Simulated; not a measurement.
# Rh5Dy, r2SCAN: a self-consistent calculation at fixed positions

Program: an electronic-structure code (development build), plane waves with its own PAW datasets. The cell matches entry 1524405 of the Crystallography Open Database, at 1.046 times its volume per atom.

## Input

Lengths are in Å, energies in eV and positions fractional. Keys for the starting density, mixing and convergence are left out.

```yaml
crystal:
  lattice:
    - [5.22187696, 0.0, 0.0]
    - [-2.61093848, 4.52227336, 0.0]
    - [0.0, 0.0, 4.35900849]
  atoms:
    - { symbol: Rh, position: [0.3333, 0.6667, 0.0] }
    - { symbol: Rh, position: [0.6666, 0.3333, 0.0] }
    - { symbol: Dy, position: [0.0, 0.0, 0.0] }
    - { symbol: Rh, position: [0.5, 0.0, 0.5] }
    - { symbol: Rh, position: [0.5, 0.5, 0.5] }
    - { symbol: Rh, position: [0.0, 0.5, 0.5] }
kpoints:
  mp_grid: { grid: [4, 4, 4], shift: [0.0, 0.0, 0.0] }
magnetization:
  spin_polarized: false
scf:
  occupations: { method: fermi_dirac, width: 0.0317 }
  lower_state_search: standard
hamiltonian:
  pseudopotentials: { kind: paw }
  xc: r2scan
basis:
  ecutwfc: 500
```

## Result

- Free energy: -42691.3419 eV per cell, -7115.2237 eV per atom (its zero depends on the PAW datasets)
- Energy extrapolated to zero smearing: -42691.3139 eV per cell
- Valence electrons: 105
- k-points at the start of the run: 36 (the crystal's symmetry wasn't imposed)
- Spin: not polarised

Electrons near each atom are the smooth valence density's integral over a sphere (radii in Å: Rh 1.40, Dy 1.40). The spheres may overlap, only waves up to 11 Å⁻¹ are summed, and the values aren't ionic charges.

| Atom | Electrons |
|---|---|
| Rh 1 | 16.36 |
| Rh 2 | 16.36 |
| Dy 3 | 17.74 |
| Rh 4 | 16.40 |
| Rh 5 | 16.40 |
| Rh 6 | 16.40 |

Long-wave Fourier components of the smooth valence density, as its integral over the cell times exp(-iG·r), in electrons:

| h k l | d, Å | Re | Im |
|---|---|---|---|
| 1 0 0 | 4.522 | -11.6 | 0.00 |
| 1 -1 0 | 4.522 | -11.6 | 0.00 |
| 0 1 0 | 4.522 | -11.6 | 0.00 |
| 0 0 1 | 4.359 | 2.13 | 0.00 |
| 1 0 1 | 3.138 | 12.9 | 0.00 |
| 1 0 -1 | 3.138 | 12.9 | 0.00 |
| 1 -1 1 | 3.138 | 12.9 | 0.00 |
| 1 -1 -1 | 3.138 | 12.9 | 0.00 |
| 0 1 1 | 3.138 | 12.9 | 0.00 |
| 0 1 -1 | 3.138 | 12.9 | 0.00 |
| 2 -1 0 | 2.611 | 20.5 | 0.01 |
| 1 1 0 | 2.611 | 20.5 | 0.01 |
| 1 -2 0 | 2.611 | 20.5 | 0.01 |
| 2 0 0 | 2.261 | 25.7 | -0.01 |

This state isn't known to be the ground state.
